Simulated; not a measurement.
# Cu, PBE: a self-consistent calculation at fixed positions

Program: an electronic-structure code (development build), plane waves with its own PAW datasets. The system is an isolated atom, molecule or cluster in a periodic box.

## Input

Lengths are in Å, energies in eV and positions fractional. Keys for the starting density, mixing and convergence are left out.

```yaml
crystal:
  lattice:
    - [8.382703, 0.0, 0.0]
    - [0.0, 8.55015, 0.0]
    - [0.0, 0.0, 6.3538]
  atoms:
    - { symbol: Cu, position: [0.061037, 0.706529, 0.32849] }
kpoints:
  mp_grid: { grid: [1, 1, 1], shift: [0.0, 0.0, 0.0] }
magnetization:
  spin_polarized: false
scf:
  occupations: { method: fermi_dirac }
  lower_state_search: "off"
hamiltonian:
  pseudopotentials: { kind: paw }
  xc: pbe
basis:
  ecutwfc: 420
```

## Result

- Free energy: -6621.6367 eV per cell, -6621.6367 eV per atom (its zero depends on the PAW datasets)
- Energy extrapolated to zero smearing: -6621.5526 eV per cell
- Valence electrons: 19
- k-points at the start of the run: 1
- Spin: not polarised

Electrons near each atom are the smooth valence density's integral over a sphere (radii in Å: Cu 1.40). The spheres may overlap, only waves up to 11 Å⁻¹ are summed, and the values aren't ionic charges.

| Atom | Electrons |
|---|---|
| Cu 1 | 17.89 |

Long-wave Fourier components of the smooth valence density, as its integral over the cell times exp(-iG·r), in electrons:

| h k l | d, Å | Re | Im |
|---|---|---|---|
| 0 1 0 | 8.550 | -4.92 | 17.6 |
| 1 0 0 | 8.383 | 16.9 | -6.81 |
| 0 0 1 | 6.354 | -8.37 | -15.6 |
| 1 1 0 | 5.986 | 1.93 | 17.5 |
| 1 -1 0 | 5.986 | -10.7 | -13.9 |
| 0 1 1 | 5.100 | 16.7 | -3.73 |
| 0 1 -1 | 5.100 | -12.3 | -11.8 |
| 1 0 1 | 5.064 | -13.1 | -10.9 |
| 1 0 -1 | 5.064 | -1.87 | 16.9 |
| 1 1 1 | 4.357 | 13.6 | -9.37 |
| 1 1 -1 | 4.357 | -15.3 | -6.17 |
| 1 -1 1 | 4.357 | -6.75 | 15.1 |
| 1 -1 -1 | 4.357 | 16.3 | -2.69 |
| 0 2 0 | 4.275 | -14.1 | -8.55 |

This state isn't known to be the ground state.
